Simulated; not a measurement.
# O6F2Be4B2, r2SCAN: a self-consistent calculation at fixed positions

Program: an electronic-structure code (development build), plane waves with its own PAW datasets. The cell is strained, with displaced atoms. It was generated, and needn't be a real material.

## Input

Lengths are in Å, energies in eV and positions fractional. Keys for the starting density, mixing and convergence are left out.

```yaml
crystal:
  lattice:
    - [3.685262, 2.23492, 0.160417]
    - [3.708984, -2.275999, 0.089765]
    - [2.187014, -0.146003, -8.60299]
  atoms:
    - { symbol: O, position: [0.065441, 0.950932, 0.240863] }
    - { symbol: O, position: [0.954409, 0.026521, 0.748671] }
    - { symbol: F, position: [0.518655, 0.002807, 0.997011] }
    - { symbol: F, position: [0.985076, 0.480293, 0.518968] }
    - { symbol: Be, position: [0.440472, 0.939452, 0.191289] }
    - { symbol: Be, position: [0.034695, 0.575957, 0.326545] }
    - { symbol: Be, position: [0.583389, 0.051747, 0.816241] }
    - { symbol: Be, position: [0.908381, 0.45908, 0.675567] }
    - { symbol: B, position: [0.765827, 0.258124, 0.244175] }
    - { symbol: B, position: [0.24809, 0.755213, 0.766529] }
    - { symbol: O, position: [0.552762, 0.733691, 0.758791] }
    - { symbol: O, position: [0.222308, 0.456127, 0.765065] }
    - { symbol: O, position: [0.449163, 0.225998, 0.241617] }
    - { symbol: O, position: [0.723734, 0.573004, 0.240942] }
kpoints:
  mp_grid: { grid: [5, 5, 2], shift: [0.0, 0.0, 0.5] }
magnetization:
  spin_polarized: false
scf:
  occupations: { method: fermi_dirac, width: 0.0742 }
  lower_state_search: "off"
hamiltonian:
  pseudopotentials: { kind: paw }
  xc: r2scan
basis:
  ecutwfc: 500
```

## Result

- Free energy: -5735.0999 eV per cell, -409.6500 eV per atom (its zero depends on the PAW datasets)
- Energy extrapolated to zero smearing: -5735.0999 eV per cell
- Valence electrons: 64
- k-points at the start of the run: 25
- Spin: not polarised

Electrons near each atom are the smooth valence density's integral over a sphere (radii in Å: O 0.95, F 0.96, Be 1.31, B 1.15). The spheres may overlap, only waves up to 11 Å⁻¹ are summed, and the values aren't ionic charges.

| Atom | Electrons |
|---|---|
| O 1 | 6.02 |
| O 2 | 6.11 |
| F 3 | 6.82 |
| F 4 | 6.88 |
| Be 5 | 5.75 |
| Be 6 | 3.31 |
| Be 7 | 4.55 |
| Be 8 | 5.46 |
| B 9 | 5.48 |
| B 10 | 6.40 |
| O 11 | 6.15 |
| O 12 | 6.02 |
| O 13 | 6.02 |
| O 14 | 6.13 |

Long-wave Fourier components of the smooth valence density, as the integral over the cell of the density times exp(-iG·r), in electrons:

| h k l | d, Å | Re | Im |
|---|---|---|---|
| 0 0 1 | 8.669 | 2.11 | 1.04 |
| 0 0 2 | 4.334 | -25.5 | -1.28 |
| 0 1 0 | 3.831 | 0.79 | 0.93 |
| 1 0 0 | 3.820 | 0.05 | 1.01 |
| 0 1 1 | 3.701 | 6.54 | -1.27 |
| 1 1 1 | 3.621 | -1.35 | 2.01 |
| 1 1 0 | 3.614 | -7.98 | -1.35 |
| 1 0 1 | 3.612 | -8.08 | 2.19 |
| 1 0 -1 | 3.390 | -17.5 | -2.70 |
| 0 1 -1 | 3.336 | 17.6 | 2.70 |
| 1 1 2 | 3.123 | -16.8 | 0.91 |
| 1 1 -1 | 3.108 | 0.90 | 2.38 |
| 0 1 2 | 3.093 | -1.43 | -1.78 |
| 1 0 2 | 2.997 | 1.09 | -0.38 |

This state isn't known to be the ground state.
